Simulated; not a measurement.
# Sb3ZnSc2, a composed functional: a self-consistent calculation at fixed positions

Program: an electronic-structure code (development build), plane waves with its own PAW datasets. The cell is a crystal's, with a point defect. It was generated, and needn't be a real material.

## Input

Lengths are in Å, energies in eV and positions fractional. Keys for the starting density, mixing and convergence are left out.

```yaml
crystal:
  lattice:
    - [3.947812, 0.004973, -0.008791]
    - [0.004973, 3.912019, 0.010571]
    - [-0.019268, 0.023167, 8.603778]
  atoms:
    - { symbol: Sb, position: [0.499617, 0.495487, 0.988286] }
    - { symbol: Zn, position: [0.996183, 0.021731, 0.98832] }
    - { symbol: Sb, position: [0.00044, 0.459869, 0.723009] }
    - { symbol: Sc, position: [0.436336, 0.995279, 0.250448] }
    - { symbol: Sb, position: [0.023629, 0.50083, 0.369329] }
    - { symbol: Sc, position: [0.508984, 0.02642, 0.630147] }
kpoints:
  mp_grid: { grid: [5, 5, 2], shift: [0.5, 0.5, 0.5] }
magnetization:
  spin_polarized: false
scf:
  occupations: { method: fermi_dirac }
  lower_state_search: "off"
hamiltonian:
  pseudopotentials: { kind: paw }
  xc: { exchange: r2scan, correlation: pbe }
basis:
  ecutwfc: 500
```

## Result

- Free energy: -27103.8119 eV per cell, -4517.3020 eV per atom (its zero depends on the PAW datasets)
- Energy extrapolated to zero smearing: -27103.7589 eV per cell
- Valence electrons: 79
- k-points at the start of the run: 25
- Spin: not polarised

Electrons near each atom are the smooth valence density's integral over a sphere (radii in Å: Sb 1.40, Zn 1.40, Sc 1.40). The spheres may overlap, only waves up to 11 Å⁻¹ are summed, and the values aren't ionic charges.

| Atom | Electrons |
|---|---|
| Sb 1 | 13.24 |
| Zn 2 | 11.33 |
| Sb 3 | 13.37 |
| Sc 4 | 9.58 |
| Sb 5 | 13.26 |
| Sc 6 | 9.50 |

Long-wave Fourier components of the smooth valence density, as its integral over the cell times exp(-iG·r), in electrons:

| h k l | d, Å | Re | Im |
|---|---|---|---|
| 0 0 1 | 8.604 | 6.46 | 2.58 |
| 0 0 2 | 4.302 | 0.86 | 2.55 |
| 1 0 0 | 3.948 | 5.63 | -4.05 |
| 0 1 0 | 3.912 | -7.35 | -5.30 |
| 1 0 -1 | 3.594 | -0.40 | -2.95 |
| 1 0 1 | 3.582 | -8.90 | 4.91 |
| 0 1 1 | 3.568 | 6.54 | -4.69 |
| 0 1 -1 | 3.554 | -0.93 | 4.04 |
| 1 0 -2 | 2.915 | -4.80 | -9.03 |
| 1 0 2 | 2.902 | -1.53 | 14.3 |
| 0 1 2 | 2.902 | 0.02 | -11.3 |
| 0 1 -2 | 2.886 | 3.27 | 12.4 |
| 0 0 3 | 2.868 | 32.3 | 0.51 |
| 1 1 0 | 2.782 | -10.9 | -2.60 |

This state isn't known to be the ground state.
